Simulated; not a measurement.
# Ca2S2, PBE: a self-consistent calculation at fixed positions

Program: an electronic-structure code (development build), plane waves with its own PAW datasets. The cell is strained, with displaced atoms. It was generated, and needn't be a real material.

## Input

Lengths are in Å, energies in eV and positions fractional. Keys for the starting density, mixing and convergence are left out.

```yaml
crystal:
  lattice:
    - [-2.904284, 0.000212, 2.893106]
    - [2.901951, -0.001655, 2.890772]
    - [-0.001867, 5.777821, -0.001443]
  atoms:
    - { symbol: Ca, position: [0.995231, 0.97618, 0.996921] }
    - { symbol: Ca, position: [0.490966, 0.52911, 0.509384] }
    - { symbol: S, position: [0.987499, 0.980822, 0.516221] }
    - { symbol: S, position: [0.464534, 0.514862, 0.975823] }
kpoints:
  mp_grid: { grid: [5, 5, 3], shift: [0.5, 0.5, 0.5] }
magnetization:
  spin_polarized: false
scf:
  occupations: { method: fermi_dirac }
  lower_state_search: "off"
hamiltonian:
  pseudopotentials: { kind: paw }
  xc: pbe
basis:
  ecutwfc: 420
```

## Result

- Free energy: -5446.2935 eV per cell, -1361.5734 eV per atom (its zero depends on the PAW datasets)
- Energy extrapolated to zero smearing: -5446.2935 eV per cell
- Valence electrons: 32
- k-points at the start of the run: 38
- Spin: not polarised

Electrons near each atom are the smooth valence density's integral over a sphere (radii in Å: Ca 1.40, S 1.32). The spheres may overlap, only waves up to 11 Å⁻¹ are summed, and the values aren't ionic charges.

| Atom | Electrons |
|---|---|
| Ca 1 | 8.43 |
| Ca 2 | 8.45 |
| S 3 | 5.38 |
| S 4 | 5.38 |

Long-wave Fourier components of the smooth valence density, as its integral over the cell times exp(-iG·r), in electrons:

| h k l | d, Å | Re | Im |
|---|---|---|---|
| 0 0 1 | 5.778 | -0.02 | 1.93 |
| 1 0 0 | 4.099 | 0.10 | -0.78 |
| 0 1 0 | 4.096 | 0.02 | 3.21 |
| 1 0 1 | 3.344 | 5.99 | -0.83 |
| 1 0 -1 | 3.343 | 5.79 | -0.04 |
| 0 1 -1 | 3.343 | 5.86 | 0.11 |
| 0 1 1 | 3.340 | 5.52 | -0.69 |
| 1 -1 0 | 2.903 | 15.7 | 1.34 |
| 1 1 0 | 2.892 | 15.7 | 1.12 |
| 0 0 2 | 2.889 | 15.7 | -0.18 |
| 1 -1 1 | 2.595 | -0.15 | -0.18 |
| 1 -1 -1 | 2.593 | 0.14 | -1.91 |
| 1 1 -1 | 2.587 | 0.04 | 0.47 |
| 1 1 1 | 2.586 | -0.07 | 2.22 |

This state isn't known to be the ground state.
